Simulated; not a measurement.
# Sn2Tl4S16, r2SCAN: a self-consistent calculation at fixed positions

Program: an electronic-structure code (development build), plane waves with its own PAW datasets. The cell is a crystal's, with a point defect. It was generated, and needn't be a real material.

## Input

Lengths are in Å, energies in eV and positions fractional. Keys for the starting density, mixing and convergence are left out.

```yaml
crystal:
  lattice:
    - [10.07392, 5.664768, -0.100391]
    - [-3.387712, 5.716276, -0.101893]
    - [0.000805, -0.125715, 7.065673]
  atoms:
    - { symbol: Sn, position: [0.99975, 0.030366, 0.987132] }
    - { symbol: Sn, position: [0.518153, 0.442053, 0.956164] }
    - { symbol: Tl, position: [0.190134, 0.487272, 0.39714] }
    - { symbol: Tl, position: [0.663113, 0.003049, 0.335152] }
    - { symbol: S, position: [0.340897, 0.013489, 0.599413] }
    - { symbol: Tl, position: [0.863081, 0.515696, 0.614136] }
    - { symbol: S, position: [0.162898, 0.509185, 0.938199] }
    - { symbol: S, position: [0.675154, 0.02029, 0.9525] }
    - { symbol: S, position: [0.352882, 0.972043, 0.05088] }
    - { symbol: S, position: [0.823444, 0.524564, 0.076593] }
    - { symbol: S, position: [0.120827, 0.239676, 0.745827] }
    - { symbol: S, position: [0.599394, 0.754618, 0.758828] }
    - { symbol: S, position: [0.340175, 0.575752, 0.790446] }
    - { symbol: S, position: [0.798005, 0.039783, 0.729956] }
    - { symbol: S, position: [0.056011, 0.738942, 0.734985] }
    - { symbol: S, position: [0.55975, 0.234886, 0.729069] }
    - { symbol: S, position: [0.412337, 0.301074, 0.263138] }
    - { symbol: Tl, position: [0.915541, 0.814325, 0.248489] }
    - { symbol: S, position: [0.176143, 0.950821, 0.221268] }
    - { symbol: S, position: [0.674924, 0.44731, 0.228475] }
    - { symbol: S, position: [0.432338, 0.776308, 0.254159] }
    - { symbol: S, position: [0.962358, 0.264284, 0.238963] }
kpoints:
  mp_grid: { grid: [2, 3, 3], shift: [0.5, 0.5, 0.0] }
magnetization:
  spin_polarized: false
scf:
  occupations: { method: gaussian, width: 0.2286 }
  lower_state_search: "off"
hamiltonian:
  pseudopotentials: { kind: paw }
  xc: r2scan
basis:
  ecutwfc: 500
```

## Result

- Free energy: -72396.4231 eV per cell, -3290.7465 eV per atom (its zero depends on the PAW datasets)
- Energy extrapolated to zero smearing: -72396.2355 eV per cell
- Valence electrons: 176
- k-points at the start of the run: 9
- Spin: not polarised

Electrons near each atom are the smooth valence density's integral over a sphere (radii in Å: Sn 1.40, Tl 1.40, S 1.32). The spheres may overlap, only waves up to 11 Å⁻¹ are summed, and the values aren't ionic charges.

| Atom | Electrons |
|---|---|
| Sn 1 | 12.30 |
| Sn 2 | 12.39 |
| Tl 3 | 11.15 |
| Tl 4 | 11.19 |
| S 5 | 4.84 |
| Tl 6 | 11.18 |
| S 7 | 5.09 |
| S 8 | 5.28 |
| S 9 | 5.05 |
| S 10 | 5.35 |
| S 11 | 5.16 |
| S 12 | 5.10 |
| S 13 | 5.12 |
| S 14 | 5.24 |
| S 15 | 5.15 |
| S 16 | 5.38 |
| S 17 | 5.04 |
| Tl 18 | 11.43 |
| S 19 | 5.09 |
| S 20 | 5.31 |
| S 21 | 5.15 |
| S 22 | 5.24 |

Long-wave Fourier components of the smooth valence density, as its integral over the cell times exp(-iG·r), in electrons:

| h k l | d, Å | Re | Im |
|---|---|---|---|
| 1 0 0 | 11.553 | 6.95 | 8.29 |
| 0 0 1 | 7.062 | 16.5 | -8.52 |
| 0 1 0 | 6.641 | -1.25 | 0.55 |
| 1 0 -1 | 6.074 | -4.98 | 4.62 |
| 1 0 1 | 5.978 | -2.14 | -2.33 |
| 1 -1 0 | 5.816 | 6.70 | 0.73 |
| 2 0 0 | 5.777 | 9.73 | -0.92 |
| 1 1 0 | 5.701 | 3.09 | 16.0 |
| 0 1 -1 | 4.915 | 2.11 | 6.75 |
| 0 1 1 | 4.764 | 11.1 | -13.1 |
| 1 -1 1 | 4.530 | 22.6 | -5.79 |
| 1 1 -1 | 4.515 | 22.2 | -6.78 |
| 2 0 -1 | 4.511 | 18.1 | -7.03 |
| 1 -1 -1 | 4.450 | 21.8 | -2.89 |

This state isn't known to be the ground state.
